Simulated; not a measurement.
# SbNi2, PBE +U: a self-consistent calculation at fixed positions

Program: an electronic-structure code (development build), plane waves with its own PAW datasets. The cell is a known structure type with other elements put in, then strained and with its atoms displaced. It was generated, and needn't be a real material.

## Input

Lengths are in Å, energies in eV and positions fractional. Keys for the starting density, mixing and convergence are left out.

```yaml
crystal:
  lattice:
    - [0.166066, 2.800681, 2.79711]
    - [3.070916, 0.016192, 2.946984]
    - [3.014905, 2.894545, 0.072203]
  atoms:
    - { symbol: Sb, position: [0.045995, 0.931098, 0.005553] }
    - { symbol: Ni, position: [0.285895, 0.229691, 0.238248] }
    - { symbol: Ni, position: [0.465042, 0.525835, 0.519795] }
kpoints:
  mp_grid: { grid: [6, 5, 5], shift: [0.0, 0.5, 0.5] }
magnetization:
  spin_polarized: false
scf:
  occupations: { method: fermi_dirac }
  lower_state_search: "off"
hamiltonian:
  pseudopotentials: { kind: paw }
  xc: pbe
  hubbard:
    projectors: atomic
    sites: [{ species: Ni, l: d, u: 3.6, j: 0.75 }]
basis:
  ecutwfc: 420
```

## Result

- Free energy: -18161.8948 eV per cell, -6053.9649 eV per atom (its zero depends on the PAW datasets)
- Energy extrapolated to zero smearing: -18161.8653 eV per cell
- Valence electrons: 51
- k-points at the start of the run: 76
- Spin: not polarised

Electrons near each atom are the smooth valence density's integral over a sphere (radii in Å: Sb 1.40, Ni 1.38). The spheres may overlap, only waves up to 11 Å⁻¹ are summed, and the values aren't ionic charges.

| Atom | Electrons |
|---|---|
| Sb 1 | 13.28 |
| Ni 2 | 18.11 |
| Ni 3 | 17.68 |

Eigenvalues of the Hubbard occupation matrices (for one spin):

- Ni 2 3d: 0.89 0.90 0.91 0.96 0.96
- Ni 3 3d: 0.90 0.92 0.92 0.93 0.94

Long-wave Fourier components of the smooth valence density, as its integral over the cell times exp(-iG·r), in electrons:

| h k l | d, Å | Re | Im |
|---|---|---|---|
| 1 1 1 | 3.413 | -4.36 | 16.5 |
| 0 1 0 | 3.393 | -3.59 | -7.89 |
| 0 0 1 | 3.307 | -3.57 | -12.8 |
| 1 0 0 | 3.165 | -7.98 | -19.3 |
| 0 1 1 | 2.951 | 7.73 | -3.21 |
| 1 0 1 | 2.837 | 8.06 | 0.62 |
| 1 1 0 | 2.829 | 8.35 | 3.28 |
| 1 2 1 | 2.126 | 27.1 | 1.84 |
| 1 1 2 | 2.087 | 27.7 | -1.09 |
| 0 1 -1 | 2.034 | 26.6 | 2.84 |
| 1 -1 0 | 2.006 | 24.0 | -3.58 |
| 2 1 1 | 1.974 | 26.0 | -2.04 |
| 1 0 -1 | 1.968 | 25.2 | -1.01 |
| 1 2 2 | 1.821 | -2.84 | -3.59 |

This state isn't known to be the ground state.
